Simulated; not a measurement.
# Tm2Cs2S6Zn2, r2SCAN: a self-consistent calculation at fixed positions

Program: an electronic-structure code (development build), plane waves with its own PAW datasets. The cell is a known structure type with other elements put in, then strained and with its atoms displaced. It was generated, and needn't be a real material.

## Input

Lengths are in Å, energies in eV and positions fractional. Keys for the starting density, mixing and convergence are left out.

```yaml
crystal:
  lattice:
    - [4.00693, -0.015656, -4.8e-05]
    - [2.03365, -7.694285, 0.000604]
    - [0.000127, 0.000858, -10.372143]
  atoms:
    - { symbol: Tm, position: [0.99746, 0.006538, 0.987828] }
    - { symbol: Tm, position: [0.00914, 0.011175, 0.478101] }
    - { symbol: Cs, position: [0.771014, 0.534997, 0.749218] }
    - { symbol: Cs, position: [0.264936, 0.503904, 0.256603] }
    - { symbol: S, position: [0.36019, 0.25108, 0.945593] }
    - { symbol: S, position: [0.59186, 0.750588, 0.45974] }
    - { symbol: S, position: [0.588012, 0.77744, 0.072828] }
    - { symbol: S, position: [0.361904, 0.245029, 0.563142] }
    - { symbol: S, position: [0.006147, 0.879649, 0.757678] }
    - { symbol: S, position: [0.924748, 0.122107, 0.257342] }
    - { symbol: Zn, position: [0.538242, 0.082433, 0.770516] }
    - { symbol: Zn, position: [0.547971, 0.935625, 0.255514] }
kpoints:
  mp_grid: { grid: [5, 3, 2], shift: [0.5, 0.5, 0.5] }
magnetization:
  spin_polarized: false
scf:
  occupations: { method: fermi_dirac }
  lower_state_search: standard
hamiltonian:
  pseudopotentials: { kind: paw }
  xc: r2scan
basis:
  ecutwfc: 500
```

## Result

- Free energy: -49319.6408 eV per cell, -4109.9701 eV per atom (its zero depends on the PAW datasets)
- Energy extrapolated to zero smearing: -49319.2892 eV per cell
- Valence electrons: 124
- k-points at the start of the run: 15
- Spin: not polarised

Electrons near each atom are the smooth valence density's integral over a sphere (radii in Å: Tm 1.40, Cs 1.40, S 1.32, Zn 1.40). The spheres may overlap, only waves up to 11 Å⁻¹ are summed, and the values aren't ionic charges.

| Atom | Electrons |
|---|---|
| Tm 1 | 20.79 |
| Tm 2 | 20.84 |
| Cs 3 | 6.72 |
| Cs 4 | 6.70 |
| S 5 | 5.35 |
| S 6 | 5.28 |
| S 7 | 5.37 |
| S 8 | 5.27 |
| S 9 | 5.48 |
| S 10 | 5.46 |
| Zn 11 | 11.51 |
| Zn 12 | 11.36 |

Long-wave Fourier components of the smooth valence density, as its integral over the cell times exp(-iG·r), in electrons:

| h k l | d, Å | Re | Im |
|---|---|---|---|
| 0 0 1 | 10.372 | 0.55 | -1.23 |
| 0 1 0 | 7.686 | 56.7 | -1.80 |
| 0 1 -1 | 6.176 | -6.37 | 1.55 |
| 0 1 1 | 6.175 | 10.3 | -2.43 |
| 0 0 2 | 5.186 | 10.7 | 11.2 |
| 0 1 -2 | 4.299 | 21.0 | -12.6 |
| 0 1 2 | 4.299 | 25.7 | 7.82 |
| 1 1 0 | 3.885 | 14.1 | 3.24 |
| 1 0 0 | 3.870 | 13.4 | 4.16 |
| 0 2 0 | 3.843 | 40.5 | -6.16 |
| 1 1 -1 | 3.638 | 5.80 | 4.84 |
| 1 1 1 | 3.638 | -6.91 | 1.61 |
| 1 0 1 | 3.626 | -3.38 | 1.92 |
| 1 0 -1 | 3.626 | 2.36 | 0.62 |

This state isn't known to be the ground state.
